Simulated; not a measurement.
# Li4Be2Si2O8, r2SCAN: a self-consistent calculation at fixed positions

Program: an electronic-structure code (development build), plane waves with its own PAW datasets. The cell is disordered. It was generated, and needn't be a real material.

## Input

Lengths are in Å, energies in eV and positions fractional. Keys for the starting density, mixing and convergence are left out.

```yaml
crystal:
  lattice:
    - [5.039216, -0.731686, 0.852338]
    - [0.125076, 4.839042, 0.259032]
    - [-0.373726, -0.011827, 6.055344]
  atoms:
    - { symbol: Li, position: [0.308291, 0.377548, 0.086818] }
    - { symbol: Li, position: [0.056935, 0.574293, 0.615122] }
    - { symbol: Li, position: [0.294604, 0.043892, 0.434414] }
    - { symbol: Li, position: [0.848264, 0.557349, 0.108273] }
    - { symbol: Be, position: [0.467812, 0.515057, 0.420749] }
    - { symbol: Be, position: [0.718136, 0.200411, 0.668619] }
    - { symbol: Si, position: [0.488008, 0.77528, 0.714727] }
    - { symbol: Si, position: [0.813185, 0.89616, 0.412594] }
    - { symbol: O, position: [0.839983, 0.883406, 0.818499] }
    - { symbol: O, position: [0.543339, 0.817925, 0.193751] }
    - { symbol: O, position: [0.390537, 0.356693, 0.731716] }
    - { symbol: O, position: [0.101601, 0.137231, 0.75098] }
    - { symbol: O, position: [0.2119, 0.795495, 0.161549] }
    - { symbol: O, position: [0.99255, 0.294463, 0.354667] }
    - { symbol: O, position: [0.141857, 0.822688, 0.890445] }
    - { symbol: O, position: [0.515628, 0.040632, 0.965974] }
kpoints:
  mp_grid: { grid: [4, 4, 3], shift: [0.5, 0.0, 0.0] }
magnetization:
  spin_polarized: false
scf:
  occupations: { method: fermi_dirac, width: 0.0101 }
  lower_state_search: "off"
hamiltonian:
  pseudopotentials: { kind: paw }
  xc: r2scan
basis:
  ecutwfc: 500
```

## Result

- Free energy: -6811.8965 eV per cell, -425.7435 eV per atom (its zero depends on the PAW datasets)
- Energy extrapolated to zero smearing: -6811.8950 eV per cell
- Valence electrons: 72
- k-points at the start of the run: 24
- Spin: not polarised

Electrons near each atom are the smooth valence density's integral over a sphere (radii in Å: Li 1.40, Be 1.31, Si 1.40, O 0.95). The spheres may overlap, only waves up to 11 Å⁻¹ are summed, and the values aren't ionic charges.

| Atom | Electrons |
|---|---|
| Li 1 | 2.95 |
| Li 2 | 3.23 |
| Li 3 | 3.27 |
| Li 4 | 3.00 |
| Be 5 | 1.99 |
| Be 6 | 2.15 |
| Si 7 | 3.96 |
| Si 8 | 3.53 |
| O 9 | 5.63 |
| O 10 | 5.59 |
| O 11 | 5.62 |
| O 12 | 5.54 |
| O 13 | 5.51 |
| O 14 | 5.58 |
| O 15 | 5.57 |
| O 16 | 5.56 |

Long-wave Fourier components of the smooth valence density, as the integral over the cell of the density times exp(-iG·r), in electrons:

| h k l | d, Å | Re | Im |
|---|---|---|---|
| 0 0 1 | 6.022 | 7.67 | 5.96 |
| 1 0 0 | 5.101 | 1.74 | -9.59 |
| 0 1 0 | 4.810 | 11.7 | 5.91 |
| 1 0 1 | 4.125 | -3.10 | -0.23 |
| 0 1 1 | 3.877 | 11.7 | 13.2 |
| 1 -1 0 | 3.716 | 1.04 | 2.66 |
| 1 0 -1 | 3.695 | -6.65 | -4.38 |
| 0 1 -1 | 3.650 | 1.75 | 4.80 |
| 1 1 0 | 3.317 | -4.18 | -0.26 |
| 1 -1 1 | 3.211 | 0.67 | 6.91 |
| 1 -1 -1 | 3.117 | -9.22 | -17.6 |
| 1 1 1 | 3.058 | -11.3 | 7.64 |
| 0 0 2 | 3.011 | -10.4 | 2.38 |
| 1 1 -1 | 2.774 | 12.1 | 3.33 |

This state isn't known to be the ground state.
